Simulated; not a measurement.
# Co2Se2, PBE: a self-consistent calculation at fixed positions

Program: an electronic-structure code (development build), plane waves with its own PAW datasets. The cell is a known structure type with other elements put in, at an estimated volume. It was generated, and needn't be a real material.

## Input

Lengths are in Å, energies in eV and positions fractional. Keys for the starting density, mixing and convergence are left out.

```yaml
crystal:
  lattice:
    - [5.41386426, 2.70693213, 2.70693213]
    - [2.70693213, 5.41386426, 2.70693213]
    - [2.70693213, 2.70693213, 5.41386426]
  atoms:
    - { symbol: Co, position: [0.0, 0.0, 0.0], spin: 3.0 }
    - { symbol: Co, position: [0.5, 0.5, 0.5], spin: -3.0 }
    - { symbol: Se, position: [0.25, 0.25, 0.25] }
    - { symbol: Se, position: [0.75, 0.75, 0.75] }
kpoints:
  mp_grid: { grid: [6, 6, 6], shift: [0.0, 0.0, 0.0] }
magnetization:
  spin_polarized: true
scf:
  occupations: { method: fermi_dirac }
hamiltonian:
  pseudopotentials: { kind: paw }
  xc: pbe
basis:
  ecutwfc: 420
```

## Result

- Free energy: -21189.4785 eV per cell, -5297.3696 eV per atom (its zero depends on the PAW datasets)
- Energy extrapolated to zero smearing: -21189.3506 eV per cell
- Valence electrons: 66
- k-points at the start of the run: 32
- Spin: collinear
- Total spin moment of the cell: about 0.0 μB

Electrons near each atom are the smooth valence density's integral over a sphere (radii in Å: Co 1.39, Se 1.40). The spheres may overlap, only waves up to 11 Å⁻¹ are summed, and the values aren't ionic charges. The spin moments are the program's own, from other spheres that don't overlap.

| Atom | Electrons | Spin moment, μB |
|---|---|---|
| Co 1 | 16.07 | 2.11 |
| Co 2 | 16.07 | -2.11 |
| Se 3 | 15.01 | 0.00 |
| Se 4 | 15.01 | 0.00 |

Long-wave Fourier components of the smooth valence density, as the integral over the cell of the density times exp(-iG·r), in electrons:

| h k l | d, Å | Re | Im |
|---|---|---|---|
| 2 2 2 | 3.126 | 3.22 | 0.00 |
| 0 1 1 | 3.126 | 3.20 | 0.00 |
| 1 0 1 | 3.126 | 3.20 | 0.00 |
| 1 1 0 | 3.126 | 3.20 | 0.00 |
| 1 1 2 | 2.707 | 43.8 | 0.00 |
| 1 2 1 | 2.707 | 43.8 | 0.00 |
| 2 1 1 | 2.707 | 43.8 | 0.00 |
| 2 3 3 | 1.914 | 33.4 | 0.00 |
| 3 2 3 | 1.914 | 33.4 | 0.00 |
| 3 3 2 | 1.914 | 33.4 | 0.00 |
| 0 1 -1 | 1.914 | 33.3 | 0.00 |
| 1 0 -1 | 1.914 | 33.3 | 0.00 |
| 1 -1 0 | 1.914 | 33.3 | 0.00 |
| 0 2 0 | 1.632 | 3.32 | 0.00 |

This state isn't known to be the ground state.
